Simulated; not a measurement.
# Zn2Y2, revPBE: a self-consistent calculation at fixed positions

Program: an electronic-structure code (development build), plane waves with its own PAW datasets. The cell is strained, with displaced atoms. It was generated, and needn't be a real material.

## Input

Lengths are in Å, energies in eV and positions fractional. Keys for the starting density, mixing and convergence are left out.

```yaml
crystal:
  lattice:
    - [6.984535, 0.044275, 0.196704]
    - [0.022138, 3.577646, -0.104571]
    - [0.098352, -0.104571, 3.467937]
  atoms:
    - { symbol: Zn, position: [0.237264, 0.579326, 0.531594] }
    - { symbol: Zn, position: [0.727558, 0.406902, 0.549754] }
    - { symbol: "Y", position: [0.990063, 0.961918, 0.958048] }
    - { symbol: "Y", position: [0.500522, 0.028482, 0.961303] }
kpoints:
  mp_grid: { grid: [3, 5, 5], shift: [0.0, 0.5, 0.0] }
magnetization:
  spin_polarized: false
scf:
  occupations: { method: gaussian, width: 0.0122 }
  lower_state_search: "off"
hamiltonian:
  pseudopotentials: { kind: paw }
  xc: revpbe
basis:
  ecutwfc: 420
```

## Result

- Free energy: -14353.0797 eV per cell, -3588.2699 eV per atom (its zero depends on the PAW datasets)
- Energy extrapolated to zero smearing: -14353.0796 eV per cell
- Valence electrons: 46
- k-points at the start of the run: 38
- Spin: not polarised

Electrons near each atom are the smooth valence density's integral over a sphere (radii in Å: Zn 1.40, Y 1.40). The spheres may overlap, only waves up to 11 Å⁻¹ are summed, and the values aren't ionic charges.

| Atom | Electrons |
|---|---|
| Zn 1 | 11.33 |
| Zn 2 | 11.41 |
| Y 3 | 8.95 |
| Y 4 | 9.00 |

Long-wave Fourier components of the smooth valence density, as its integral over the cell times exp(-iG·r), in electrons:

| h k l | d, Å | Re | Im |
|---|---|---|---|
| 1 0 0 | 6.976 | -0.70 | 0.55 |
| 0 1 0 | 3.573 | -3.52 | -0.32 |
| 2 0 0 | 3.488 | -5.59 | -3.33 |
| 0 0 1 | 3.459 | -5.84 | 7.73 |
| 1 1 0 | 3.199 | 9.25 | 4.14 |
| 1 0 1 | 3.172 | -0.59 | 0.52 |
| 1 -1 0 | 3.160 | -8.54 | -2.53 |
| 1 0 -1 | 3.031 | 1.42 | 0.78 |
| 0 1 -1 | 2.563 | 20.2 | 1.90 |
| 2 0 1 | 2.529 | 23.1 | 2.05 |
| 2 1 0 | 2.515 | 19.9 | 3.96 |
| 2 -1 0 | 2.477 | 21.0 | 2.62 |
| 1 -1 1 | 2.431 | 8.12 | -2.79 |
| 0 1 1 | 2.414 | 20.0 | -0.62 |

This state isn't known to be the ground state.
